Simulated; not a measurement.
# SmYb3, a composed functional: a self-consistent calculation at fixed positions

Program: an electronic-structure code (development build), plane waves with its own PAW datasets. The cell is disordered. It was generated, and needn't be a real material.

## Input

Lengths are in Å, energies in eV and positions fractional. Keys for the starting density, mixing and convergence are left out.

```yaml
crystal:
  lattice:
    - [4.102858, 0.501787, -0.283471]
    - [0.184197, 5.666283, -0.284578]
    - [0.198153, 1.41519, 4.448427]
  atoms:
    - { symbol: Sm, position: [0.11727, 0.137863, 0.347848] }
    - { symbol: Yb, position: [0.602648, 0.241048, 0.852759] }
    - { symbol: Yb, position: [0.432854, 0.630743, 0.288346] }
    - { symbol: Yb, position: [0.924612, 0.702659, 0.813041] }
kpoints:
  mp_grid: { grid: [5, 4, 4], shift: [0.0, 0.0, 0.5] }
magnetization:
  spin_polarized: false
scf:
  occupations: { method: fermi_dirac }
  lower_state_search: "off"
hamiltonian:
  pseudopotentials: { kind: paw }
  xc: { exchange: { rpw86: 0.7, pbe: 0.3 }, correlation: pbesol }
basis:
  ecutwfc: 420
```

## Result

- Free energy: -49865.2326 eV per cell, -12466.3081 eV per atom (its zero depends on the PAW datasets)
- Energy extrapolated to zero smearing: -49864.8588 eV per cell
- Valence electrons: 88
- k-points at the start of the run: 40
- Spin: not polarised

Electrons near each atom are the smooth valence density's integral over a sphere (radii in Å: Sm 1.40, Yb 1.40). The spheres may overlap, only waves up to 11 Å⁻¹ are summed, and the values aren't ionic charges.

| Atom | Electrons |
|---|---|
| Sm 1 | 13.92 |
| Yb 2 | 22.28 |
| Yb 3 | 22.28 |
| Yb 4 | 22.25 |

Long-wave Fourier components of the smooth valence density, as its integral over the cell times exp(-iG·r), in electrons:

| h k l | d, Å | Re | Im |
|---|---|---|---|
| 0 1 0 | 5.418 | -10.9 | 4.63 |
| 0 0 1 | 4.515 | 8.05 | 5.22 |
| 1 0 0 | 4.090 | -7.47 | 4.91 |
| 0 1 1 | 4.013 | 2.52 | -0.43 |
| 1 1 0 | 3.546 | 13.7 | 10.8 |
| 0 1 -1 | 3.099 | -6.85 | -5.46 |
| 1 0 -1 | 3.074 | 23.9 | 1.53 |
| 1 -1 0 | 3.041 | 6.19 | -12.1 |
| 1 1 1 | 3.007 | -37.3 | 1.51 |
| 1 0 1 | 2.990 | -28.3 | 26.0 |
| 1 -1 -1 | 2.740 | -49.2 | -0.41 |
| 0 2 0 | 2.709 | -30.3 | -33.2 |
| 0 2 1 | 2.642 | -24.4 | -17.9 |
| 1 1 -1 | 2.612 | 29.4 | 33.5 |

This state isn't known to be the ground state.
